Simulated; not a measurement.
# NH, a composed functional: a self-consistent calculation at fixed positions

Program: an electronic-structure code (development build), plane waves with its own PAW datasets. The system is an isolated atom, molecule or cluster in a periodic box.

## Input

Lengths are in Å, energies in eV and positions fractional. Keys for the starting density, mixing and convergence are left out.

```yaml
crystal:
  lattice:
    - [8.093664, 0.0, 0.0]
    - [0.0, 7.629313, 0.0]
    - [0.0, 0.0, 8.172487]
  atoms:
    - { symbol: "N", position: [0.553041363, 0.485031428, 0.464122845], spin: 2.0 }
    - { symbol: H, position: [0.446958637, 0.514968572, 0.535877155] }
kpoints:
  mp_grid: { grid: [1, 1, 1], shift: [0, 0, 0] }
magnetization:
  spin_polarized: true
scf:
  occupations: { method: gaussian, width: 0.0775 }
hamiltonian:
  pseudopotentials: { kind: paw }
  xc:
    exchange: pbe
    correlation: pbe
    exx: [{ coeff: 0.336, omega: 0.717 }, { coeff: 0.036 }]
basis:
  ecutwfc: 420
```

## Result

- Free energy: -396.1329 eV per cell, -198.0665 eV per atom (its zero depends on the PAW datasets)
- Valence electrons: 6
- k-points at the start of the run: 1
- Spin: collinear
- Total spin moment of the cell: about 2.0 μB

Electrons near each atom are the smooth valence density's integral over a sphere (radii in Å: N 1.02, H 0.66). The spheres may overlap, only waves up to 11 Å⁻¹ are summed, and the values aren't ionic charges. The spin moments are the program's own, from other spheres that don't overlap.

| Atom | Electrons | Spin moment, μB |
|---|---|---|
| N 1 | 4.47 | 0.55 |
| H 2 | 0.90 | -0.01 |

Long-wave Fourier components of the smooth valence density, as its integral over the cell times exp(-iG·r), in electrons:

| h k l | d, Å | Re | Im |
|---|---|---|---|
| 0 0 1 | 8.172 | -5.47 | -0.95 |
| 1 0 0 | 8.094 | -5.29 | 1.39 |
| 0 1 0 | 7.629 | -5.55 | -0.40 |
| 1 0 1 | 5.751 | 5.25 | -0.43 |
| 1 0 -1 | 5.751 | 4.42 | -2.09 |
| 0 1 1 | 5.577 | 4.95 | 1.24 |
| 0 1 -1 | 5.577 | 5.19 | -0.52 |
| 1 1 0 | 5.552 | 5.07 | -0.94 |
| 1 -1 0 | 5.552 | 4.73 | -1.63 |
| 1 1 1 | 4.592 | -4.93 | 0.05 |
| 1 1 -1 | 4.592 | -4.37 | 1.64 |
| 1 -1 1 | 4.592 | -4.82 | 0.74 |
| 1 -1 -1 | 4.592 | -3.84 | 2.20 |
| 0 0 2 | 4.086 | 4.19 | 1.51 |

This state isn't known to be the ground state.
